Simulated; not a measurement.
# Bi2Cl4Cu2S2, r2SCAN: a self-consistent calculation at fixed positions

Program: an electronic-structure code (development build), plane waves with its own PAW datasets. The cell is a slab in vacuum. It was generated, and needn't be a real material.

## Input

Lengths are in Å, energies in eV and positions fractional. Keys for the starting density, mixing and convergence are left out.

```yaml
crystal:
  lattice:
    - [10.604149, 0.0, 0.0]
    - [0.538907, -3.893589, 0.0]
    - [0.0, 0.0, 21.55362069]
  atoms:
    - { symbol: Bi, position: [0.525641, 0.162709, 0.53533531] }
    - { symbol: Bi, position: [0.911985, 0.450292, 0.6056347] }
    - { symbol: Cl, position: [0.29048, 0.237827, 0.48505475] }
    - { symbol: Cl, position: [0.768845, 0.485967, 0.51146122] }
    - { symbol: Cl, position: [0.524417, 0.575927, 0.4084156] }
    - { symbol: Cl, position: [0.044992, 0.347612, 0.3943653] }
    - { symbol: Cu, position: [0.219925, 0.747286, 0.57784788], spin: 1.0 }
    - { symbol: Cu, position: [0.873449, 0.930901, 0.44005843], spin: 1.0 }
    - { symbol: S, position: [0.423137, 0.706061, 0.60008382] }
    - { symbol: S, position: [0.00638, 0.910777, 0.54514585] }
kpoints:
  mp_grid: { grid: [2, 5, 1], shift: [0.5, 0.5, 0.0] }
magnetization:
  spin_polarized: true
scf:
  occupations: { method: fermi_dirac, width: 0.0362 }
hamiltonian:
  pseudopotentials: { kind: paw }
  xc: r2scan
efield:
  axis: 3
  dipole_correction: true
basis:
  ecutwfc: 500
```

## Result

- Free energy: -44231.6432 eV per cell, -4423.1643 eV per atom (its zero depends on the PAW datasets)
- Energy extrapolated to zero smearing: -44231.6387 eV per cell
- Valence electrons: 108
- k-points at the start of the run: 5
- Spin: collinear, with every site's spin moment under 0.01 μB

Electrons near each atom are the smooth valence density's integral over a sphere (radii in Å: Bi 1.40, Cl 1.28, Cu 1.40, S 1.32). The spheres may overlap, only waves up to 11 Å⁻¹ are summed, and the values aren't ionic charges.

| Atom | Electrons |
|---|---|
| Bi 1 | 12.58 |
| Bi 2 | 12.78 |
| Cl 3 | 6.11 |
| Cl 4 | 6.22 |
| Cl 5 | 6.05 |
| Cl 6 | 6.04 |
| Cu 7 | 18.33 |
| Cu 8 | 17.84 |
| S 9 | 5.38 |
| S 10 | 5.30 |

Long-wave Fourier components of the smooth valence density, as its integral over the cell times exp(-iG·r), in electrons:

| h k l | d, Å | Re | Im |
|---|---|---|---|
| 0 0 1 | 21.554 | -95.7 | 11.0 |
| 0 0 2 | 10.777 | 63.7 | -17.7 |
| 1 0 0 | 10.504 | 13.8 | 0.79 |
| 1 0 1 | 9.442 | -2.52 | -1.61 |
| 1 0 -1 | 9.442 | -19.1 | -0.68 |
| 1 0 2 | 7.522 | -12.2 | 4.17 |
| 1 0 -2 | 7.522 | 18.7 | 0.21 |
| 0 0 3 | 7.184 | -24.6 | 18.0 |
| 1 0 3 | 5.930 | 25.8 | -8.78 |
| 1 0 -3 | 5.930 | -14.4 | 1.15 |
| 0 0 4 | 5.388 | -8.50 | -12.9 |
| 2 0 0 | 5.252 | 7.12 | 20.3 |
| 2 0 1 | 5.103 | -5.96 | -22.5 |
| 2 0 -1 | 5.103 | -3.76 | -13.0 |

This state isn't known to be the ground state.
